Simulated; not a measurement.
# NiCuO2, HSE06: a self-consistent calculation at fixed positions

Program: an electronic-structure code (development build), plane waves with its own PAW datasets. The cell is a known structure type with other elements put in, then strained and with its atoms displaced. It was generated, and needn't be a real material.

## Input

Lengths are in Å, energies in eV and positions fractional. Keys for the starting density, mixing and convergence are left out.

```yaml
crystal:
  lattice:
    - [3.169925, -0.04715, 0.019724]
    - [-1.625796, 2.569541, -0.047314]
    - [0.063923, -1.777774, 5.493427]
  atoms:
    - { symbol: Ni, position: [0.505676, 0.998372, 0.500076], spin: 2.0 }
    - { symbol: Cu, position: [0.998488, 0.990165, 0.993655], spin: 1.0 }
    - { symbol: O, position: [0.1086, 0.220574, 0.329724], spin: 0.0 }
    - { symbol: O, position: [0.892214, 0.774158, 0.665761], spin: 0.0 }
kpoints:
  mp_grid: { grid: [4, 5, 2], shift: [0, 0, 0] }
magnetization:
  spin_polarized: true
scf:
  occupations: { method: fermi_dirac }
hamiltonian:
  pseudopotentials: { kind: paw }
  xc: hse06
basis:
  ecutwfc: 420
```

## Result

The hybrid ran on the mesh above. Its free energy and density were then corrected to a 7×7×4 mesh, by adding the change that a PBE run showed between the two meshes.

- Free energy: -13594.5830 eV per cell, -3398.6458 eV per atom (its zero depends on the PAW datasets)
- Valence electrons: 49
- k-points at the start of the run: 22
- Spin: collinear
- Total spin moment of the cell: about 1.0 μB

Electrons near each atom are the smooth valence density's integral over a sphere (radii in Å: Ni 1.38, Cu 1.40, O 0.95). The spheres may overlap, only waves up to 11 Å⁻¹ are summed, and the values aren't ionic charges. The spin moments are the program's own, from other spheres that don't overlap.

| Atom | Electrons | Spin moment, μB |
|---|---|---|
| Ni 1 | 18.15 | 1.08 |
| Cu 2 | 19.13 | -0.09 |
| O 3 | 5.71 | -0.03 |
| O 4 | 5.74 | -0.02 |

Long-wave Fourier components of the smooth valence density, as its integral over the cell times exp(-iG·r), in electrons:

| h k l | d, Å | Re | Im |
|---|---|---|---|
| 0 0 1 | 5.466 | -4.34 | 0.61 |
| 0 0 2 | 2.733 | 22.4 | 0.98 |
| 1 -1 0 | 2.679 | 7.29 | -0.26 |
| 1 0 0 | 2.617 | 7.39 | 0.56 |
| 1 -1 1 | 2.609 | 27.7 | -0.75 |
| 1 0 -1 | 2.528 | 26.9 | -0.86 |
| 0 1 -1 | 2.525 | 7.16 | 0.17 |
| 0 1 0 | 2.410 | 26.2 | 0.95 |
| 1 -1 -1 | 2.244 | 17.2 | -1.45 |
| 1 0 1 | 2.223 | 17.3 | 0.13 |
| 0 1 -2 | 2.191 | 17.1 | -0.02 |
| 1 -1 2 | 2.125 | -5.07 | 0.79 |
| 1 0 -2 | 2.068 | -4.88 | -0.27 |
| 0 1 1 | 1.982 | -4.65 | 0.89 |

This state isn't known to be the ground state.
